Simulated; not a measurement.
# O9Ta2Na2Ca3, a composed functional: a self-consistent calculation at fixed positions

Program: an electronic-structure code (development build), plane waves with its own PAW datasets. The cell is disordered. It was generated, and needn't be a real material.

## Input

Lengths are in Å, energies in eV and positions fractional. Keys for the starting density, mixing and convergence are left out.

```yaml
crystal:
  lattice:
    - [5.689284, -1.078898, -0.776828]
    - [-0.689475, 6.612488, -0.547474]
    - [-0.50985, 0.565427, 6.395986]
  atoms:
    - { symbol: O, position: [0.871837, 0.201485, 0.79868] }
    - { symbol: O, position: [0.502789, 0.597869, 0.437748] }
    - { symbol: O, position: [0.133756, 0.360245, 0.7395] }
    - { symbol: O, position: [0.183258, 0.326121, 0.487779] }
    - { symbol: O, position: [0.877882, 0.26986, 0.537123] }
    - { symbol: O, position: [0.231388, 0.475292, 0.266408] }
    - { symbol: O, position: [0.028739, 0.515039, 0.469571] }
    - { symbol: O, position: [0.379923, 0.525635, 0.662014] }
    - { symbol: O, position: [0.391444, 0.215348, 0.258111] }
    - { symbol: Ta, position: [0.422469, 0.166464, 0.814578] }
    - { symbol: Ta, position: [0.798041, 0.531376, 0.727505] }
    - { symbol: Na, position: [0.560164, 0.960476, 0.471665] }
    - { symbol: Na, position: [0.52941, 0.569746, 0.063982] }
    - { symbol: Ca, position: [0.17413, 0.825645, 0.063022] }
    - { symbol: Ca, position: [0.034394, 0.877366, 0.480821] }
    - { symbol: Ca, position: [0.866382, 0.192213, 0.171512] }
kpoints:
  mp_grid: { grid: [4, 3, 3], shift: [0.0, 0.0, 0.0] }
magnetization:
  spin_polarized: false
scf:
  occupations: { method: tetrahedron }
  lower_state_search: "off"
hamiltonian:
  pseudopotentials: { kind: paw }
  xc: { exchange: { pbe: 0.89, rpbe: 0.11 }, correlation: lda }
basis:
  ecutwfc: 420
```

## Result

- Free energy: -33694.4069 eV per cell, -2105.9004 eV per atom (its zero depends on the PAW datasets)
- Valence electrons: 128
- k-points at the start of the run: 19
- Spin: not polarised

Electrons near each atom are the smooth valence density's integral over a sphere (radii in Å: O 0.95, Ta 1.40, Na 1.40, Ca 1.40). The spheres may overlap, only waves up to 11 Å⁻¹ are summed, and the values aren't ionic charges.

| Atom | Electrons |
|---|---|
| O 1 | 5.58 |
| O 2 | 5.52 |
| O 3 | 5.61 |
| O 4 | 5.55 |
| O 5 | 5.62 |
| O 6 | 5.50 |
| O 7 | 5.58 |
| O 8 | 5.53 |
| O 9 | 5.42 |
| Ta 10 | 10.98 |
| Ta 11 | 10.95 |
| Na 12 | 8.48 |
| Na 13 | 8.41 |
| Ca 14 | 8.57 |
| Ca 15 | 8.61 |
| Ca 16 | 8.58 |

Long-wave Fourier components of the smooth valence density, as its integral over the cell times exp(-iG·r), in electrons:

| h k l | d, Å | Re | Im |
|---|---|---|---|
| 0 1 0 | 6.410 | -17.0 | -18.3 |
| 0 0 1 | 6.267 | -18.4 | 6.42 |
| 1 0 0 | 5.470 | 1.24 | -8.25 |
| 1 -1 0 | 4.881 | -1.56 | 6.63 |
| 1 0 -1 | 4.691 | 0.02 | -2.09 |
| 0 1 -1 | 4.600 | -3.59 | 7.24 |
| 0 1 1 | 4.371 | 12.4 | -6.33 |
| 1 -1 -1 | 4.206 | -6.73 | -10.4 |
| 1 0 1 | 3.719 | -14.7 | 2.36 |
| 1 1 0 | 3.687 | 1.95 | -1.93 |
| 1 -1 1 | 3.573 | 10.8 | -14.2 |
| 1 1 -1 | 3.470 | 8.58 | 5.86 |
| 0 2 0 | 3.205 | 4.29 | -4.80 |
| 1 -2 0 | 3.175 | -27.7 | -19.1 |

This state isn't known to be the ground state.
